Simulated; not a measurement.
# Mg4Sb4Eu2, PBE: a self-consistent calculation at fixed positions

Program: an electronic-structure code (development build), plane waves with its own PAW datasets. The cell is strained, with displaced atoms. It was generated, and needn't be a real material.

## Input

Lengths are in Å, energies in eV and positions fractional. Keys for the starting density, mixing and convergence are left out.

```yaml
crystal:
  lattice:
    - [7.191841, 3.93001, -0.266577]
    - [-2.384967, 3.908683, -0.022045]
    - [4.587257, -0.147347, 7.551872]
  atoms:
    - { symbol: Mg, position: [0.353554, 0.28686, 0.620157] }
    - { symbol: Mg, position: [0.848308, 0.841686, 0.62185] }
    - { symbol: Mg, position: [0.168852, 0.202306, 0.364319] }
    - { symbol: Mg, position: [0.639793, 0.742997, 0.373743] }
    - { symbol: Sb, position: [0.416216, 0.88186, 0.773686] }
    - { symbol: Sb, position: [0.962058, 0.337729, 0.737329] }
    - { symbol: Sb, position: [0.077294, 0.625658, 0.244478] }
    - { symbol: Sb, position: [0.554221, 0.118292, 0.238985] }
    - { symbol: Eu, position: [0.978664, 0.0073, 0.983147] }
    - { symbol: Eu, position: [0.521611, 0.466562, 0.003252] }
kpoints:
  mp_grid: { grid: [3, 4, 3], shift: [0.0, 0.0, 0.5] }
magnetization:
  spin_polarized: false
scf:
  occupations: { method: fermi_dirac }
  lower_state_search: "off"
hamiltonian:
  pseudopotentials: { kind: paw }
  xc: pbe
basis:
  ecutwfc: 420
```

## Result

- Free energy: -51158.5237 eV per cell, -5115.8524 eV per atom (its zero depends on the PAW datasets)
- Energy extrapolated to zero smearing: -51157.5843 eV per cell
- Valence electrons: 134
- k-points at the start of the run: 19
- Spin: not polarised

Electrons near each atom are the smooth valence density's integral over a sphere (radii in Å: Mg 1.40, Sb 1.40, Eu 1.40). The spheres may overlap, only waves up to 11 Å⁻¹ are summed, and the values aren't ionic charges.

| Atom | Electrons |
|---|---|
| Mg 1 | 8.94 |
| Mg 2 | 8.94 |
| Mg 3 | 8.97 |
| Mg 4 | 8.89 |
| Sb 5 | 13.23 |
| Sb 6 | 13.34 |
| Sb 7 | 13.23 |
| Sb 8 | 13.34 |
| Eu 9 | 14.73 |
| Eu 10 | 14.75 |

Long-wave Fourier components of the smooth valence density, as its integral over the cell times exp(-iG·r), in electrons:

| h k l | d, Å | Re | Im |
|---|---|---|---|
| 0 0 1 | 7.662 | 6.72 | 0.33 |
| 1 0 0 | 7.417 | -0.92 | -2.16 |
| 1 0 1 | 7.022 | -1.57 | 7.90 |
| 1 0 -1 | 4.465 | -1.92 | -1.50 |
| 0 1 -1 | 4.397 | -4.11 | -5.14 |
| 0 1 0 | 4.368 | 7.71 | -5.59 |
| 1 0 2 | 4.209 | 1.15 | 6.56 |
| 2 0 1 | 4.086 | -21.2 | 1.43 |
| 1 -1 1 | 4.076 | -10.5 | -1.14 |
| 1 1 0 | 3.912 | -10.4 | 3.59 |
| 0 0 2 | 3.831 | -19.5 | 1.15 |
| 2 0 0 | 3.708 | 40.4 | -0.81 |
| 1 -1 0 | 3.632 | 12.9 | 3.34 |
| 1 -1 2 | 3.566 | 45.8 | -3.55 |

This state isn't known to be the ground state.
